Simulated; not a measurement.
# Br8Pa2, PBE: a self-consistent calculation at fixed positions

Program: an electronic-structure code (development build), plane waves with its own PAW datasets. The cell is strained, with displaced atoms. It was generated, and needn't be a real material.

## Input

Lengths are in Å, energies in eV and positions fractional. Keys for the starting density, mixing and convergence are left out.

```yaml
crystal:
  lattice:
    - [-4.437035, 4.383543, 3.912531]
    - [4.408692, -4.434261, 3.937344]
    - [4.316842, 4.314068, -3.968775]
  atoms:
    - { symbol: Br, position: [0.332822, 0.794288, 0.532607] }
    - { symbol: Br, position: [0.837445, 0.759714, 0.452011] }
    - { symbol: Br, position: [0.717191, 0.801332, 0.932065] }
    - { symbol: Br, position: [0.774037, 0.326914, 0.045668] }
    - { symbol: Br, position: [0.635028, 0.197849, 0.43525] }
    - { symbol: Br, position: [0.170517, 0.600342, 0.914529] }
    - { symbol: Br, position: [0.240928, 0.167808, 0.05107] }
    - { symbol: Br, position: [0.199579, 0.249203, 0.554896] }
    - { symbol: Pa, position: [0.102706, 0.863872, 0.254186] }
    - { symbol: Pa, position: [0.902993, 0.131161, 0.754559] }
kpoints:
  mp_grid: { grid: [3, 3, 3], shift: [0.5, 0.5, 0.0] }
magnetization:
  spin_polarized: false
scf:
  occupations: { method: fermi_dirac, width: 0.1489 }
  lower_state_search: "off"
hamiltonian:
  pseudopotentials: { kind: paw }
  xc: pbe
basis:
  ecutwfc: 420
```

## Result

- Free energy: -49574.4003 eV per cell, -4957.4400 eV per atom (its zero depends on the PAW datasets)
- Energy extrapolated to zero smearing: -49573.9302 eV per cell
- Valence electrons: 82
- k-points at the start of the run: 14
- Spin: not polarised

Electrons near each atom are the smooth valence density's integral over a sphere (radii in Å: Br 1.40, Pa 1.40). The spheres may overlap, only waves up to 11 Å⁻¹ are summed, and the values aren't ionic charges.

| Atom | Electrons |
|---|---|
| Br 1 | 6.21 |
| Br 2 | 6.25 |
| Br 3 | 6.13 |
| Br 4 | 6.12 |
| Br 5 | 6.11 |
| Br 6 | 6.16 |
| Br 7 | 6.22 |
| Br 8 | 6.21 |
| Pa 9 | 9.78 |
| Pa 10 | 9.76 |

Long-wave Fourier components of the smooth valence density, as its integral over the cell times exp(-iG·r), in electrons:

| h k l | d, Å | Re | Im |
|---|---|---|---|
| 1 -1 0 | 6.245 | 1.08 | -0.91 |
| 0 0 1 | 6.074 | -0.61 | 0.98 |
| 0 1 -1 | 5.864 | -13.3 | -0.52 |
| 1 0 -1 | 5.857 | 9.34 | 1.09 |
| 0 1 0 | 5.813 | 13.7 | -1.00 |
| 1 0 0 | 5.789 | 16.1 | -0.88 |
| 1 -1 -1 | 4.361 | 20.2 | 1.18 |
| 1 -1 1 | 4.347 | -19.9 | 3.28 |
| 1 1 -1 | 3.925 | -3.64 | -0.20 |
| 1 -2 1 | 3.529 | 0.87 | -0.45 |
| 2 -1 -1 | 3.524 | 1.48 | 0.44 |
| 1 -2 0 | 3.522 | 1.61 | -1.71 |
| 2 -1 0 | 3.506 | 1.78 | -0.29 |
| 1 0 -2 | 3.478 | -2.27 | -0.48 |

This state isn't known to be the ground state.
